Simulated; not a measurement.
# B2HoFe2, PBE: a self-consistent calculation at fixed positions

Program: an electronic-structure code (development build), plane waves with its own PAW datasets. The cell is a known structure type with other elements put in, at an estimated volume. It was generated, and needn't be a real material.

## Input

Lengths are in Å, energies in eV and positions fractional. Keys for the starting density, mixing and convergence are left out.

```yaml
crystal:
  lattice:
    - [0.0, 3.55292045, 0.0]
    - [3.55292045, 0.0, 0.0]
    - [1.77646023, 1.77646023, -4.85049968]
  atoms:
    - { symbol: B, position: [0.375, 0.375, 0.25] }
    - { symbol: B, position: [0.625, 0.625, 0.75] }
    - { symbol: Ho, position: [0.0, 0.0, 0.0] }
    - { symbol: Fe, position: [0.75, 0.25, 0.5] }
    - { symbol: Fe, position: [0.25, 0.75, 0.5] }
kpoints:
  mp_grid: { grid: [5, 5, 4], shift: [0.5, 0.5, 0.0] }
magnetization:
  spin_polarized: true
scf:
  occupations: { method: fermi_dirac }
hamiltonian:
  pseudopotentials: { kind: paw }
  xc: pbe
basis:
  ecutwfc: 420
```

## Result

- Free energy: -20593.8830 eV per cell, -4118.7766 eV per atom (its zero depends on the PAW datasets)
- Energy extrapolated to zero smearing: -20593.7978 eV per cell
- Valence electrons: 59
- k-points at the start of the run: 51 (the crystal's symmetry wasn't imposed)
- Spin: collinear
- Total spin moment of the cell: about 6.3 μB

Electrons near each atom are the smooth valence density's integral over a sphere (radii in Å: B 1.15, Ho 1.40, Fe 1.40). The spheres may overlap, only waves up to 11 Å⁻¹ are summed, and the values aren't ionic charges. The spin moments are the program's own, from other spheres that don't overlap.

| Atom | Electrons | Spin moment, μB |
|---|---|---|
| B 1 | 2.83 | -0.10 |
| B 2 | 2.83 | -0.10 |
| Ho 3 | 18.94 | 3.71 |
| Fe 4 | 16.20 | 1.39 |
| Fe 5 | 16.20 | 1.39 |

Long-wave Fourier components of the smooth valence density, as its integral over the cell times exp(-iG·r), in electrons:

| h k l | d, Å | Re | Im |
|---|---|---|---|
| 0 0 1 | 4.851 | -10.6 | 0.00 |
| 0 1 1 | 3.336 | 12.2 | 0.00 |
| 1 0 1 | 3.336 | 12.2 | 0.00 |
| 0 1 0 | 3.336 | 12.2 | 0.00 |
| 1 0 0 | 3.336 | 12.2 | 0.00 |
| 1 1 1 | 2.512 | -6.65 | 0.00 |
| 1 -1 0 | 2.512 | -6.65 | 0.00 |
| 0 0 2 | 2.425 | 29.2 | 0.00 |
| 0 1 2 | 2.392 | 12.5 | 0.00 |
| 1 0 2 | 2.392 | 12.5 | 0.00 |
| 0 1 -1 | 2.392 | 12.5 | 0.00 |
| 1 0 -1 | 2.392 | 12.5 | 0.00 |
| 1 1 2 | 2.231 | 28.9 | 0.00 |
| 1 -1 1 | 2.231 | 28.9 | 0.00 |

This state isn't known to be the ground state. An open f shell has many self-consistent states, and a run often ends in a higher one.
